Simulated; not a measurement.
# Ir2B2Ba, PBE: a self-consistent calculation at fixed positions

Program: an electronic-structure code (development build), plane waves with its own PAW datasets. The cell is strained, with displaced atoms. It was generated, and needn't be a real material.

## Input

Lengths are in Å, energies in eV and positions fractional. Keys for the starting density, mixing and convergence are left out.

```yaml
crystal:
  lattice:
    - [0.008468, 3.958005, 0.002039]
    - [3.996527, 0.008468, -0.013086]
    - [2.021465, 1.98028, -5.747997]
  atoms:
    - { symbol: Ir, position: [0.758544, 0.249878, 0.50004] }
    - { symbol: Ir, position: [0.246165, 0.749147, 0.507099] }
    - { symbol: B, position: [0.378267, 0.378264, 0.251203] }
    - { symbol: B, position: [0.631148, 0.636354, 0.745357] }
    - { symbol: Ba, position: [0.005031, 0.008689, 0.005247] }
kpoints:
  mp_grid: { grid: [5, 5, 3], shift: [0.5, 0.5, 0.0] }
magnetization:
  spin_polarized: false
scf:
  occupations: { method: gaussian, width: 0.0147 }
hamiltonian:
  pseudopotentials: { kind: paw }
  xc: pbe
basis:
  ecutwfc: 420
```

## Result

- Free energy: -30131.2119 eV per cell, -6026.2424 eV per atom (its zero depends on the PAW datasets)
- Energy extrapolated to zero smearing: -30131.2115 eV per cell
- Valence electrons: 50
- k-points at the start of the run: 38
- Spin: not polarised

Electrons near each atom are the smooth valence density's integral over a sphere (radii in Å: Ir 1.40, B 1.15, Ba 1.40). The spheres may overlap, only waves up to 11 Å⁻¹ are summed, and the values aren't ionic charges.

| Atom | Electrons |
|---|---|
| Ir 1 | 15.83 |
| Ir 2 | 15.83 |
| B 3 | 2.40 |
| B 4 | 2.44 |
| Ba 5 | 7.43 |

Long-wave Fourier components of the smooth valence density, as its integral over the cell times exp(-iG·r), in electrons:

| h k l | d, Å | Re | Im |
|---|---|---|---|
| 0 0 1 | 5.742 | -22.0 | 0.41 |
| 0 1 1 | 3.782 | 1.84 | -0.33 |
| 0 1 0 | 3.767 | 2.35 | -0.16 |
| 1 0 0 | 3.743 | 3.28 | -0.10 |
| 1 0 1 | 3.741 | 1.95 | -0.25 |
| 0 0 2 | 2.871 | 19.5 | -1.11 |
| 1 1 1 | 2.818 | -13.2 | 0.12 |
| 1 -1 0 | 2.806 | -13.1 | 0.44 |
| 0 1 2 | 2.774 | 5.22 | -0.41 |
| 0 1 -1 | 2.756 | 4.89 | -0.14 |
| 1 0 -1 | 2.753 | 3.30 | -0.07 |
| 1 0 2 | 2.750 | 4.29 | -0.28 |
| 1 1 2 | 2.534 | 18.7 | -1.27 |
| 1 -1 -1 | 2.527 | 18.6 | 0.20 |

This state isn't known to be the ground state.
